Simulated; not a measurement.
# Mg4Sn4Sr4, a composed functional: a self-consistent calculation at fixed positions

Program: an electronic-structure code (development build), plane waves with its own PAW datasets. The cell is strained, with displaced atoms. It was generated, and needn't be a real material.

## Input

Lengths are in Å, energies in eV and positions fractional. Keys for the starting density, mixing and convergence are left out.

```yaml
crystal:
  lattice:
    - [7.918748, 0.138506, -0.031806]
    - [0.083307, 4.913695, 0.075946]
    - [-0.034023, 0.135066, 9.008702]
  atoms:
    - { symbol: Mg, position: [0.656631, 0.228735, 0.073297] }
    - { symbol: Mg, position: [0.847955, 0.774353, 0.561899] }
    - { symbol: Mg, position: [0.152376, 0.256623, 0.433913] }
    - { symbol: Mg, position: [0.349965, 0.745665, 0.931263] }
    - { symbol: Sn, position: [0.278318, 0.238316, 0.110708] }
    - { symbol: Sn, position: [0.21337, 0.738093, 0.611084] }
    - { symbol: Sn, position: [0.767932, 0.276928, 0.389496] }
    - { symbol: Sn, position: [0.728941, 0.745197, 0.900181] }
    - { symbol: Sr, position: [0.516268, 0.231002, 0.702195] }
    - { symbol: Sr, position: [0.996612, 0.738348, 0.175141] }
    - { symbol: Sr, position: [0.998282, 0.247586, 0.823863] }
    - { symbol: Sr, position: [0.492737, 0.750045, 0.309008] }
kpoints:
  mp_grid: { grid: [3, 4, 2], shift: [0.0, 0.5, 0.5] }
magnetization:
  spin_polarized: false
scf:
  occupations: { method: fermi_dirac }
  lower_state_search: "off"
hamiltonian:
  pseudopotentials: { kind: paw }
  xc: { exchange: r2scan, correlation: pbe }
basis:
  ecutwfc: 500
```

## Result

- Free energy: -46085.5542 eV per cell, -3840.4629 eV per atom (its zero depends on the PAW datasets)
- Energy extrapolated to zero smearing: -46085.5453 eV per cell
- Valence electrons: 136
- k-points at the start of the run: 12
- Spin: not polarised

Electrons near each atom are the smooth valence density's integral over a sphere (radii in Å: Mg 1.40, Sn 1.40, Sr 1.40). The spheres may overlap, only waves up to 11 Å⁻¹ are summed, and the values aren't ionic charges.

| Atom | Electrons |
|---|---|
| Mg 1 | 8.86 |
| Mg 2 | 8.83 |
| Mg 3 | 8.81 |
| Mg 4 | 8.84 |
| Sn 5 | 12.37 |
| Sn 6 | 12.33 |
| Sn 7 | 12.36 |
| Sn 8 | 12.40 |
| Sr 9 | 8.01 |
| Sr 10 | 8.03 |
| Sr 11 | 8.03 |
| Sr 12 | 8.02 |

Long-wave Fourier components of the smooth valence density, as the integral over the cell of the density times exp(-iG·r), in electrons:

| h k l | d, Å | Re | Im |
|---|---|---|---|
| 0 0 1 | 9.005 | 2.37 | -0.92 |
| 1 0 0 | 7.915 | 0.57 | 1.30 |
| 1 0 -1 | 5.971 | -12.7 | -0.71 |
| 1 0 1 | 5.920 | -12.2 | 1.51 |
| 0 1 0 | 4.910 | -0.01 | 0.18 |
| 0 0 2 | 4.503 | 12.7 | 0.31 |
| 0 1 1 | 4.367 | -14.5 | 1.38 |
| 0 1 -1 | 4.256 | 18.2 | -1.07 |
| 1 1 0 | 4.239 | -0.86 | 1.61 |
| 1 -1 0 | 4.109 | -2.22 | -0.86 |
| 2 0 0 | 3.958 | -24.9 | -1.41 |
| 1 0 -2 | 3.928 | 21.8 | 2.38 |
| 1 0 2 | 3.899 | -16.2 | -0.18 |
| 1 1 1 | 3.868 | -10.6 | 0.65 |

This state isn't known to be the ground state.
